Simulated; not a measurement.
# ErH2, revPBE: a self-consistent calculation at fixed positions

Program: an electronic-structure code (development build), plane waves with its own PAW datasets. The cell is strained, with displaced atoms. It was generated, and needn't be a real material.

## Input

Lengths are in Å, energies in eV and positions fractional. Keys for the starting density, mixing and convergence are left out.

```yaml
crystal:
  lattice:
    - [-0.037965, 2.461703, 2.519886]
    - [2.570584, -0.071967, 2.553888]
    - [2.533806, 2.458928, -0.03519]
  atoms:
    - { symbol: Er, position: [0.002509, 0.999017, 0.024964] }
    - { symbol: H, position: [0.256909, 0.229227, 0.266502] }
    - { symbol: H, position: [0.748962, 0.763669, 0.74437] }
kpoints:
  mp_grid: { grid: [6, 6, 6], shift: [0.0, 0.5, 0.0] }
magnetization:
  spin_polarized: false
scf:
  occupations: { method: fermi_dirac }
  lower_state_search: "off"
hamiltonian:
  pseudopotentials: { kind: paw }
  xc: revpbe
basis:
  ecutwfc: 420
```

## Result

- Free energy: -12127.8528 eV per cell, -4042.6176 eV per atom (its zero depends on the PAW datasets)
- Energy extrapolated to zero smearing: -12127.5875 eV per cell
- Valence electrons: 24
- k-points at the start of the run: 108
- Spin: not polarised

Electrons near each atom are the smooth valence density's integral over a sphere (radii in Å: Er 1.40, H 0.66). The spheres may overlap, only waves up to 11 Å⁻¹ are summed, and the values aren't ionic charges.

| Atom | Electrons |
|---|---|
| Er 1 | 20.10 |
| H 2 | 0.72 |
| H 3 | 0.72 |

Long-wave Fourier components of the smooth valence density, as its integral over the cell times exp(-iG·r), in electrons:

| h k l | d, Å | Re | Im |
|---|---|---|---|
| 0 1 0 | 2.989 | 14.7 | 0.09 |
| 1 0 0 | 2.935 | 14.3 | -0.23 |
| 0 0 1 | 2.931 | 14.1 | -2.23 |
| 1 1 1 | 2.876 | 13.9 | -2.34 |
| 0 1 1 | 2.570 | 11.5 | -1.95 |
| 1 1 0 | 2.554 | 11.6 | -0.13 |
| 1 0 1 | 2.495 | 11.2 | -2.12 |
| 1 -1 0 | 1.817 | 9.97 | -0.24 |
| 1 0 -1 | 1.813 | 9.85 | 1.29 |
| 1 2 1 | 1.811 | 9.81 | -1.46 |
| 0 1 -1 | 1.810 | 9.79 | 1.52 |
| 1 1 2 | 1.764 | 9.10 | -2.83 |
| 2 1 1 | 1.761 | 9.38 | -1.62 |
| 0 2 1 | 1.561 | 7.02 | -1.03 |

This state isn't known to be the ground state.
